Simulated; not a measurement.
# Os2I2Se2, LDA: a self-consistent calculation at fixed positions

Program: an electronic-structure code (development build), plane waves with its own PAW datasets. The cell is a known structure type with other elements put in, then strained and with its atoms displaced. It was generated, and needn't be a real material.

## Input

Lengths are in Å, energies in eV and positions fractional. Keys for the starting density, mixing and convergence are left out.

```yaml
crystal:
  lattice:
    - [4.117126, -0.063988, 0.029812]
    - [-0.063988, 4.172573, -0.113828]
    - [0.061913, -0.236392, 8.808164]
  atoms:
    - { symbol: Os, position: [0.252475, 0.291108, 0.168746] }
    - { symbol: Os, position: [0.699075, 0.768153, 0.843495] }
    - { symbol: I, position: [0.247616, 0.239959, 0.666772] }
    - { symbol: I, position: [0.772081, 0.760203, 0.368218] }
    - { symbol: Se, position: [0.796939, 0.250844, 0.99124] }
    - { symbol: Se, position: [0.22429, 0.767369, 0.975424] }
kpoints:
  mp_grid: { grid: [5, 4, 2], shift: [0.5, 0.5, 0.0] }
magnetization:
  spin_polarized: false
scf:
  occupations: { method: fermi_dirac }
  lower_state_search: "off"
hamiltonian:
  pseudopotentials: { kind: paw }
  xc: lda
basis:
  ecutwfc: 420
```

## Result

- Free energy: -47709.5844 eV per cell, -7951.5974 eV per atom (its zero depends on the PAW datasets)
- Energy extrapolated to zero smearing: -47709.4943 eV per cell
- Valence electrons: 98
- k-points at the start of the run: 20
- Spin: not polarised

Electrons near each atom are the smooth valence density's integral over a sphere (radii in Å: Os 1.40, I 1.40, Se 1.40). The spheres may overlap, only waves up to 11 Å⁻¹ are summed, and the values aren't ionic charges.

| Atom | Electrons |
|---|---|
| Os 1 | 14.52 |
| Os 2 | 15.00 |
| I 3 | 14.99 |
| I 4 | 14.95 |
| Se 5 | 15.32 |
| Se 6 | 15.41 |

Long-wave Fourier components of the smooth valence density, as its integral over the cell times exp(-iG·r), in electrons:

| h k l | d, Å | Re | Im |
|---|---|---|---|
| 0 0 1 | 8.798 | 26.9 | 4.59 |
| 0 0 2 | 4.399 | 6.96 | 7.91 |
| 0 1 0 | 4.167 | 1.30 | 0.30 |
| 1 0 0 | 4.115 | 3.76 | -1.03 |
| 0 1 -1 | 3.846 | 0.07 | -5.27 |
| 1 0 1 | 3.747 | 4.30 | -5.18 |
| 1 0 -1 | 3.709 | 0.16 | 1.46 |
| 0 1 1 | 3.690 | -0.61 | 2.31 |
| 0 1 -2 | 3.110 | 39.4 | 1.43 |
| 1 0 2 | 3.025 | -26.9 | 5.33 |
| 1 0 -2 | 2.986 | 37.9 | 6.10 |
| 1 -1 0 | 2.973 | 16.2 | 5.00 |
| 0 1 2 | 2.947 | -34.7 | 8.05 |
| 0 0 3 | 2.933 | 20.1 | 2.46 |

This state isn't known to be the ground state.
